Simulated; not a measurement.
# LaFe2Si, HSE06: a self-consistent calculation at fixed positions

Program: an electronic-structure code (development build), plane waves with its own PAW datasets. The cell is a known structure type with other elements put in, then strained and with its atoms displaced. It was generated, and needn't be a real material.

## Input

Lengths are in Å, energies in eV and positions fractional. Keys for the starting density, mixing and convergence are left out.

```yaml
crystal:
  lattice:
    - [4.151861, 0.024928, -0.027895]
    - [-2.054342, 3.50229, 0.003811]
    - [-2.103528, 1.144518, 5.094099]
  atoms:
    - { symbol: La, position: [0.970239, 0.979162, 0.98013] }
    - { symbol: Fe, position: [0.221857, 0.804701, 0.591504] }
    - { symbol: Fe, position: [0.81767, 0.215155, 0.412455] }
    - { symbol: Si, position: [0.498292, 0.485219, 0.494186] }
kpoints:
  mp_grid: { grid: [3, 3, 2], shift: [0, 0, 0] }
magnetization:
  spin_polarized: false
scf:
  occupations: { method: fermi_dirac }
hamiltonian:
  pseudopotentials: { kind: paw }
  xc: hse06
basis:
  ecutwfc: 420
```

## Result

The hybrid ran on the mesh above. Its free energy and density were then corrected to a 5×5×4 mesh, by adding the change that a PBE run showed between the two meshes.

- Free energy: -15846.2925 eV per cell, -3961.5731 eV per atom (its zero depends on the PAW datasets)
- Valence electrons: 47
- k-points at the start of the run: 10
- Spin: not polarised

Electrons near each atom are the smooth valence density's integral over a sphere (radii in Å: La 1.40, Fe 1.40, Si 1.40). The spheres may overlap, only waves up to 11 Å⁻¹ are summed, and the values aren't ionic charges.

| Atom | Electrons |
|---|---|
| La 1 | 8.18 |
| Fe 2 | 15.99 |
| Fe 3 | 15.98 |
| Si 4 | 3.67 |

Long-wave Fourier components of the smooth valence density, as its integral over the cell times exp(-iG·r), in electrons:

| h k l | d, Å | Re | Im |
|---|---|---|---|
| 0 0 1 | 5.083 | -19.2 | 1.16 |
| 1 0 0 | 3.486 | 10.7 | -0.05 |
| 1 -1 -1 | 3.470 | 13.8 | -0.64 |
| 0 1 0 | 3.429 | 10.2 | 0.09 |
| 1 0 -1 | 3.269 | -12.3 | 2.29 |
| 1 -1 0 | 3.212 | -14.2 | 1.36 |
| 0 1 1 | 3.185 | -12.2 | 2.66 |
| 1 -1 -2 | 2.612 | 6.39 | -0.71 |
| 1 0 1 | 2.596 | 8.76 | 0.21 |
| 0 1 -1 | 2.591 | 9.31 | -0.25 |
| 0 0 2 | 2.542 | 12.1 | 0.56 |
| 1 0 -2 | 2.342 | 21.0 | -2.02 |
| 1 -1 1 | 2.305 | 20.8 | -1.00 |
| 0 1 2 | 2.297 | 20.4 | -0.94 |

A later search on this cell and these settings reached a state 66 meV per atom lower, so the state above isn't the ground state.
